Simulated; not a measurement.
# Sc5Pt4Si6, r2SCAN: a self-consistent calculation at fixed positions

Program: an electronic-structure code (development build), plane waves with its own PAW datasets. The cell is a known structure type with other elements put in, at an estimated volume. It was generated, and needn't be a real material.

## Input

Lengths are in Å, energies in eV and positions fractional. Keys for the starting density, mixing and convergence are left out.

```yaml
crystal:
  lattice:
    - [-1.97853, 4.70654, 6.547006]
    - [3.95706, 0.0, 0.0]
    - [1.97853, 4.70654, -6.547006]
  atoms:
    - { symbol: Sc, position: [0.0, 0.0, 0.0] }
    - { symbol: Sc, position: [0.27248, 0.27248, 0.72752] }
    - { symbol: Sc, position: [0.72752, 0.72752, 0.27248] }
    - { symbol: Sc, position: [0.6719, 0.5, 0.6719] }
    - { symbol: Sc, position: [0.3281, 0.5, 0.3281] }
    - { symbol: Pt, position: [0.43572, 0.16844, 0.09884] }
    - { symbol: Pt, position: [0.90116, 0.16844, 0.56428] }
    - { symbol: Pt, position: [0.56428, 0.83156, 0.90116] }
    - { symbol: Pt, position: [0.09884, 0.83156, 0.43572] }
    - { symbol: Si, position: [0.72997, 0.35364, 0.02269] }
    - { symbol: Si, position: [0.97731, 0.35364, 0.27003] }
    - { symbol: Si, position: [0.27003, 0.64636, 0.97731] }
    - { symbol: Si, position: [0.02269, 0.64636, 0.72997] }
    - { symbol: Si, position: [0.41114, 0.91114, 0.58886] }
    - { symbol: Si, position: [0.58886, 0.08886, 0.41114] }
kpoints:
  mp_grid: { grid: [3, 5, 3], shift: [0.5, 0.5, 0.5] }
magnetization:
  spin_polarized: false
scf:
  occupations: { method: gaussian, width: 0.2609 }
  lower_state_search: "off"
hamiltonian:
  pseudopotentials: { kind: paw }
  xc: r2scan
basis:
  ecutwfc: 500
```

## Result

- Free energy: -64701.9285 eV per cell, -4313.4619 eV per atom (its zero depends on the PAW datasets)
- Energy extrapolated to zero smearing: -64701.8640 eV per cell
- Valence electrons: 151
- k-points at the start of the run: 16
- Spin: not polarised

Electrons near each atom are the smooth valence density's integral over a sphere (radii in Å: Sc 1.40, Pt 1.40, Si 1.40). The spheres may overlap, only waves up to 11 Å⁻¹ are summed, and the values aren't ionic charges.

| Atom | Electrons |
|---|---|
| Sc 1 | 9.37 |
| Sc 2 | 9.71 |
| Sc 3 | 9.71 |
| Sc 4 | 9.63 |
| Sc 5 | 9.63 |
| Pt 6 | 17.30 |
| Pt 7 | 17.30 |
| Pt 8 | 17.30 |
| Pt 9 | 17.30 |
| Si 10 | 3.83 |
| Si 11 | 3.83 |
| Si 12 | 3.83 |
| Si 13 | 3.83 |
| Si 14 | 3.91 |
| Si 15 | 3.91 |

Long-wave Fourier components of the smooth valence density, as its integral over the cell times exp(-iG·r), in electrons:

| h k l | d, Å | Re | Im |
|---|---|---|---|
| 0 0 1 | 7.643 | -5.69 | 0.00 |
| 1 0 0 | 7.643 | -5.69 | 0.00 |
| 1 0 -1 | 6.547 | -23.6 | 0.00 |
| 1 0 1 | 4.707 | -35.6 | 0.00 |
| 1 0 -2 | 3.960 | 7.81 | 0.00 |
| 2 0 -1 | 3.960 | 7.81 | 0.00 |
| 0 0 2 | 3.821 | 12.6 | 0.00 |
| 2 0 0 | 3.821 | 12.6 | 0.00 |
| 0 1 0 | 3.788 | 14.4 | 0.00 |
| 1 -1 -1 | 3.788 | 14.4 | 0.00 |
| 0 1 1 | 3.648 | 15.0 | 0.00 |
| 1 -1 0 | 3.648 | 15.0 | 0.00 |
| 2 0 -2 | 3.273 | 3.55 | 0.00 |
| 0 1 -1 | 3.187 | 2.44 | 0.00 |

This state isn't known to be the ground state.
